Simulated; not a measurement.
# O6PtNa2H6, PBE: a self-consistent calculation at fixed positions

Program: an electronic-structure code (development build), plane waves with its own PAW datasets. The cell is a slab in vacuum. It was generated, and needn't be a real material.

## Input

Lengths are in Å, energies in eV and positions fractional. Keys for the starting density, mixing and convergence are left out.

```yaml
crystal:
  lattice:
    - [5.850958, 0.0, 0.0]
    - [-2.926076, 5.064533, 0.0]
    - [0.0, 0.0, 12.520785]
  atoms:
    - { symbol: O, position: [0.273978, 0.293375, 0.145915] }
    - { symbol: O, position: [0.710679, 0.979943, 0.147356] }
    - { symbol: O, position: [0.023547, 0.726745, 0.149785] }
    - { symbol: O, position: [0.722208, 0.704785, 0.333263] }
    - { symbol: O, position: [0.294156, 0.019804, 0.332875] }
    - { symbol: O, position: [0.97283, 0.265612, 0.333858] }
    - { symbol: Pt, position: [0.999724, 0.002406, 0.049365] }
    - { symbol: Na, position: [0.672805, 0.340459, 0.047536] }
    - { symbol: Na, position: [0.334202, 0.669193, 0.048949] }
    - { symbol: H, position: [0.197206, 0.348717, 0.202866] }
    - { symbol: H, position: [0.655057, 0.855662, 0.203065] }
    - { symbol: H, position: [0.150596, 0.80258, 0.202382] }
    - { symbol: H, position: [0.810578, 0.659183, 0.275671] }
    - { symbol: H, position: [0.348471, 0.151208, 0.275565] }
    - { symbol: H, position: [0.845225, 0.197561, 0.275558] }
kpoints:
  mp_grid: { grid: [4, 4, 1], shift: [0.0, 0.0, 0.0] }
magnetization:
  spin_polarized: false
scf:
  occupations: { method: fermi_dirac }
  lower_state_search: "off"
hamiltonian:
  pseudopotentials: { kind: paw }
  xc: pbe
basis:
  ecutwfc: 420
```

## Result

- Free energy: -18983.9546 eV per cell, -1265.5970 eV per atom (its zero depends on the PAW datasets)
- Energy extrapolated to zero smearing: -18983.6895 eV per cell
- Valence electrons: 78
- k-points at the start of the run: 10
- Spin: not polarised

Electrons near each atom are the smooth valence density's integral over a sphere (radii in Å: O 0.95, Pt 1.40, Na 1.40, H 0.66). The spheres may overlap, only waves up to 11 Å⁻¹ are summed, and the values aren't ionic charges.

| Atom | Electrons |
|---|---|
| O 1 | 5.78 |
| O 2 | 5.82 |
| O 3 | 5.83 |
| O 4 | 5.50 |
| O 5 | 5.52 |
| O 6 | 5.52 |
| Pt 7 | 16.91 |
| Na 8 | 8.18 |
| Na 9 | 8.32 |
| H 10 | 1.01 |
| H 11 | 1.12 |
| H 12 | 1.17 |
| H 13 | 0.99 |
| H 14 | 1.03 |
| H 15 | 1.05 |

Long-wave Fourier components of the smooth valence density, as its integral over the cell times exp(-iG·r), in electrons:

| h k l | d, Å | Re | Im |
|---|---|---|---|
| 0 0 1 | 12.521 | 34.9 | -45.8 |
| 0 0 2 | 6.260 | 8.69 | -20.7 |
| 1 -1 0 | 5.067 | 13.8 | 0.36 |
| 1 0 0 | 5.066 | 14.1 | 0.30 |
| 0 1 0 | 5.064 | 14.0 | 0.03 |
| 1 -1 1 | 4.697 | 6.92 | -6.18 |
| 1 -1 -1 | 4.697 | 6.77 | 8.97 |
| 1 0 1 | 4.696 | 7.31 | -8.91 |
| 1 0 -1 | 4.696 | 6.93 | 6.46 |
| 0 1 1 | 4.695 | 6.62 | -6.66 |
| 0 1 -1 | 4.695 | 6.45 | 8.97 |
| 0 0 3 | 4.174 | 17.4 | -25.5 |
| 1 -1 2 | 3.938 | 4.32 | -3.26 |
| 1 -1 -2 | 3.938 | 0.18 | 4.30 |

This state isn't known to be the ground state.
